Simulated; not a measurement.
# LuAuGa3, PBE: a self-consistent calculation at fixed positions

Program: an electronic-structure code (development build), plane waves with its own PAW datasets. The cell is a known structure type with other elements put in, at an estimated volume. It was generated, and needn't be a real material.

## Input

Lengths are in Å, energies in eV and positions fractional. Keys for the starting density, mixing and convergence are left out.

```yaml
crystal:
  lattice:
    - [0.0, 4.122935, 0.0]
    - [4.122935, 0.0, 0.0]
    - [2.061467, 2.061467, -5.251442]
  atoms:
    - { symbol: Lu, position: [0.1483, 0.1483, 0.7034] }
    - { symbol: Au, position: [0.52047, 0.52047, 0.95906] }
    - { symbol: Ga, position: [0.89813, 0.39813, 0.20374] }
    - { symbol: Ga, position: [0.39813, 0.89813, 0.20374] }
    - { symbol: Ga, position: [0.74362, 0.74362, 0.51276] }
kpoints:
  mp_grid: { grid: [5, 5, 4], shift: [0.0, 0.0, 0.0] }
magnetization:
  spin_polarized: false
scf:
  occupations: { method: fermi_dirac, width: 0.0549 }
  lower_state_search: "off"
hamiltonian:
  pseudopotentials: { kind: paw }
  xc: pbe
basis:
  ecutwfc: 420
```

## Result

- Free energy: -39232.5317 eV per cell, -7846.5063 eV per atom (its zero depends on the PAW datasets)
- Energy extrapolated to zero smearing: -39232.5270 eV per cell
- Valence electrons: 83
- k-points at the start of the run: 33
- Spin: not polarised

Electrons near each atom are the smooth valence density's integral over a sphere (radii in Å: Lu 1.40, Au 1.40, Ga 1.40). The spheres may overlap, only waves up to 11 Å⁻¹ are summed, and the values aren't ionic charges.

| Atom | Electrons |
|---|---|
| Lu 1 | 22.85 |
| Au 2 | 18.33 |
| Ga 3 | 12.38 |
| Ga 4 | 12.38 |
| Ga 5 | 12.48 |

Long-wave Fourier components of the smooth valence density, as its integral over the cell times exp(-iG·r), in electrons:

| h k l | d, Å | Re | Im |
|---|---|---|---|
| 0 0 1 | 5.251 | 4.47 | 3.99 |
| 0 1 0 | 3.838 | -2.72 | -3.51 |
| 0 1 1 | 3.838 | -2.73 | 3.51 |
| 1 0 0 | 3.838 | -2.72 | -3.51 |
| 1 0 1 | 3.838 | -2.73 | 3.51 |
| 1 1 1 | 2.915 | 19.2 | 0.00 |
| 1 -1 0 | 2.915 | 19.2 | 0.00 |
| 0 1 2 | 2.669 | -23.6 | 9.94 |
| 1 0 2 | 2.669 | -23.6 | 9.94 |
| 0 1 -1 | 2.669 | -23.6 | -9.94 |
| 1 0 -1 | 2.669 | -23.6 | -9.94 |
| 0 0 2 | 2.626 | -9.96 | -14.2 |
| 1 1 0 | 2.549 | -7.82 | -33.7 |
| 1 1 2 | 2.549 | -7.82 | 33.7 |

This state isn't known to be the ground state.
